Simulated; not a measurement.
# InTlS2Bi, a composed functional: a self-consistent calculation at fixed positions

Program: an electronic-structure code (development build), plane waves with its own PAW datasets. The cell is a crystal's, with a point defect. It was generated, and needn't be a real material.

## Input

Lengths are in Å, energies in eV and positions fractional. Keys for the starting density, mixing and convergence are left out.

```yaml
crystal:
  lattice:
    - [-0.000579, -2.125788, 3.524185]
    - [1.017287, -1.865867, -3.524024]
    - [8.341063, 0.002176, -5.7e-05]
  atoms:
    - { symbol: In, position: [0.482851, 0.005485, 0.490267] }
    - { symbol: Tl, position: [0.008996, 0.000778, 0.015318] }
    - { symbol: S, position: [0.742569, 0.544197, 0.686809] }
    - { symbol: S, position: [0.23638, 0.477432, 0.303749] }
    - { symbol: Bi, position: [0.4453, 0.88444, 0.856896] }
kpoints:
  mp_grid: { grid: [5, 5, 3], shift: [0.0, 0.0, 0.0] }
magnetization:
  spin_polarized: false
scf:
  occupations: { method: fermi_dirac }
  lower_state_search: "off"
hamiltonian:
  pseudopotentials: { kind: paw }
  xc: { exchange: { slater: 0.74, pbe: 0.26 }, correlation: lyp }
basis:
  ecutwfc: 420
```

## Result

- Free energy: -30396.3553 eV per cell, -6079.2711 eV per atom (its zero depends on the PAW datasets)
- Energy extrapolated to zero smearing: -30396.3174 eV per cell
- Valence electrons: 53
- k-points at the start of the run: 38
- Spin: not polarised

Electrons near each atom are the smooth valence density's integral over a sphere (radii in Å: In 1.40, Tl 1.40, S 1.32, Bi 1.40). The spheres may overlap, only waves up to 11 Å⁻¹ are summed, and the values aren't ionic charges.

| Atom | Electrons |
|---|---|
| In 1 | 11.37 |
| Tl 2 | 11.55 |
| S 3 | 5.39 |
| S 4 | 5.10 |
| Bi 5 | 13.26 |

Long-wave Fourier components of the smooth valence density, as its integral over the cell times exp(-iG·r), in electrons:

| h k l | d, Å | Re | Im |
|---|---|---|---|
| 0 0 1 | 7.995 | 4.36 | 8.50 |
| 0 0 2 | 3.998 | 9.95 | 8.99 |
| 1 0 0 | 3.528 | -9.04 | -4.49 |
| 0 1 1 | 3.527 | 0.04 | 8.10 |
| 1 -1 0 | 3.524 | -7.75 | 2.00 |
| 0 1 0 | 3.418 | 16.6 | 6.05 |
| 1 0 1 | 3.418 | 7.10 | -8.82 |
| 1 -1 -1 | 3.416 | 7.31 | 8.94 |
| 1 0 -1 | 3.066 | 12.8 | 5.06 |
| 0 1 2 | 3.065 | 12.6 | 3.91 |
| 1 -1 1 | 3.062 | 12.0 | -2.72 |
| 0 1 -1 | 2.862 | 9.43 | -0.20 |
| 1 0 2 | 2.861 | 6.40 | -9.07 |
| 1 -1 -2 | 2.861 | 5.98 | 7.03 |

This state isn't known to be the ground state.
